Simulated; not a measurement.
# Yb4Sb4Pd4, PBE +U: a self-consistent calculation at fixed positions

Program: an electronic-structure code (development build), plane waves with its own PAW datasets. The cell is disordered. It was generated, and needn't be a real material.

## Input

Lengths are in Å, energies in eV and positions fractional. Keys for the starting density, mixing and convergence are left out.

```yaml
crystal:
  lattice:
    - [5.883258, 1.025121, 0.736315]
    - [-0.803757, 6.011863, -0.473681]
    - [1.125365, -0.739937, 7.889069]
  atoms:
    - { symbol: Yb, position: [0.596716, 0.020254, 0.548628] }
    - { symbol: Yb, position: [0.106778, 0.400266, 0.082732] }
    - { symbol: Yb, position: [0.063727, 0.685425, 0.450383] }
    - { symbol: Yb, position: [0.036448, 0.028353, 0.787511] }
    - { symbol: Sb, position: [0.288042, 0.229724, 0.376006] }
    - { symbol: Sb, position: [0.59098, 0.544373, 0.260902] }
    - { symbol: Sb, position: [0.627356, 0.513579, 0.607521] }
    - { symbol: Sb, position: [0.646629, 0.11757, 0.097686] }
    - { symbol: Pd, position: [0.747753, 0.496363, 0.905338] }
    - { symbol: Pd, position: [0.981604, 0.003634, 0.234805] }
    - { symbol: Pd, position: [0.182592, 0.471982, 0.720813] }
    - { symbol: Pd, position: [0.387239, 0.779773, 0.080001] }
kpoints:
  mp_grid: { grid: [3, 3, 3], shift: [0.0, 0.0, 0.5] }
magnetization:
  spin_polarized: false
scf:
  occupations: { method: gaussian, width: 0.0104 }
hamiltonian:
  pseudopotentials: { kind: paw }
  xc: pbe
  hubbard:
    projectors: atomic
    sites:
      - { species: Pd, l: d, u_eff: 2.38 }
      - { species: Yb, l: f, u_eff: 3.62 }
basis:
  ecutwfc: 420
```

## Result

- Free energy: -109008.8308 eV per cell, -9084.0692 eV per atom (its zero depends on the PAW datasets)
- Energy extrapolated to zero smearing: -109008.8305 eV per cell
- Valence electrons: 228
- k-points at the start of the run: 14
- Spin: not polarised

Electrons near each atom are the smooth valence density's integral over a sphere (radii in Å: Yb 1.40, Sb 1.40, Pd 1.40). The spheres may overlap, only waves up to 11 Å⁻¹ are summed, and the values aren't ionic charges.

| Atom | Electrons |
|---|---|
| Yb 1 | 22.18 |
| Yb 2 | 22.22 |
| Yb 3 | 22.28 |
| Yb 4 | 22.16 |
| Sb 5 | 13.36 |
| Sb 6 | 13.34 |
| Sb 7 | 13.24 |
| Sb 8 | 13.36 |
| Pd 9 | 17.38 |
| Pd 10 | 17.42 |
| Pd 11 | 17.37 |
| Pd 12 | 17.39 |

Eigenvalues of the Hubbard occupation matrices (for one spin):

- Yb 1 4f: 0.99 0.99 0.99 0.99 0.99 0.99 1.00
- Yb 2 4f: 0.99 0.99 0.99 0.99 0.99 0.99 0.99
- Yb 3 4f: 0.98 0.99 0.99 0.99 0.99 0.99 0.99
- Yb 4 4f: 0.99 0.99 0.99 0.99 1.00 1.00 1.00
- Pd 9 4d: 0.96 0.97 0.98 0.98 0.99
- Pd 10 4d: 0.97 0.97 0.98 0.98 0.99
- Pd 11 4d: 0.95 0.97 0.98 0.99 0.99
- Pd 12 4d: 0.96 0.97 0.98 0.98 0.99

Long-wave Fourier components of the smooth valence density, as its integral over the cell times exp(-iG·r), in electrons:

| h k l | d, Å | Re | Im |
|---|---|---|---|
| 0 0 1 | 7.608 | -0.90 | -10.9 |
| 0 1 0 | 5.958 | -10.5 | -3.84 |
| 1 0 0 | 5.820 | 19.3 | -7.48 |
| 1 0 1 | 5.315 | 2.65 | 8.38 |
| 0 1 -1 | 5.225 | -14.4 | -6.50 |
| 1 1 0 | 4.337 | 2.22 | 7.24 |
| 0 1 1 | 4.293 | -7.27 | -17.3 |
| 1 0 -1 | 4.145 | 16.2 | -7.67 |
| 1 -1 1 | 4.107 | 1.90 | 25.9 |
| 1 -1 0 | 4.009 | 0.66 | 11.1 |
| 1 1 1 | 3.839 | 18.6 | -38.1 |
| 0 0 2 | 3.804 | 5.02 | -21.9 |
| 1 1 -1 | 3.701 | 6.99 | -40.7 |
| 1 0 2 | 3.631 | -23.5 | 36.8 |

This state isn't known to be the ground state.
